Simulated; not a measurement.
# Li, PBE: a self-consistent calculation at fixed positions

Program: an electronic-structure code (development build), plane waves with its own PAW datasets. The system is an isolated atom, molecule or cluster in a periodic box.

## Input

Lengths are in Å, energies in eV and positions fractional. Keys for the starting density, mixing and convergence are left out.

```yaml
crystal:
  lattice:
    - [5.706066, 0.0, 0.0]
    - [0.0, 5.530719, 0.0]
    - [0.0, 0.0, 7.558592]
  atoms:
    - { symbol: Li, position: [0.841293, 0.368165, 0.715948] }
kpoints:
  mp_grid: { grid: [1, 1, 1], shift: [0.0, 0.0, 0.0] }
magnetization:
  spin_polarized: false
scf:
  occupations: { method: fermi_dirac }
  lower_state_search: "off"
hamiltonian:
  pseudopotentials: { kind: paw }
  xc: pbe
basis:
  ecutwfc: 420
```

## Result

- Free energy: -203.6273 eV per cell, -203.6273 eV per atom (its zero depends on the PAW datasets)
- Energy extrapolated to zero smearing: -203.5580 eV per cell
- Valence electrons: 3
- k-points at the start of the run: 1
- Spin: not polarised

Electrons near each atom are the smooth valence density's integral over a sphere (radii in Å: Li 1.40). The spheres may overlap, only waves up to 11 Å⁻¹ are summed, and the values aren't ionic charges.

| Atom | Electrons |
|---|---|
| Li 1 | 2.14 |

Long-wave Fourier components of the smooth valence density, as its integral over the cell times exp(-iG·r), in electrons:

| h k l | d, Å | Re | Im |
|---|---|---|---|
| 0 0 1 | 7.559 | -0.53 | 2.42 |
| 1 0 0 | 5.706 | 1.18 | 1.82 |
| 0 1 0 | 5.531 | -1.44 | -1.57 |
| 1 0 1 | 4.554 | -1.90 | 0.71 |
| 1 0 -1 | 4.554 | 1.43 | -1.44 |
| 0 1 1 | 4.463 | 1.73 | -1.01 |
| 0 1 -1 | 4.463 | -1.16 | 1.64 |
| 1 1 0 | 3.971 | 0.48 | -1.85 |
| 1 -1 0 | 3.971 | -1.89 | -0.32 |
| 0 0 2 | 3.779 | -1.78 | -0.81 |
| 1 1 1 | 3.516 | 1.65 | 0.84 |
| 1 1 -1 | 3.516 | -1.85 | -0.08 |
| 1 -1 1 | 3.516 | 0.69 | -1.72 |
| 1 -1 -1 | 3.516 | 0.08 | 1.85 |

This state isn't known to be the ground state.
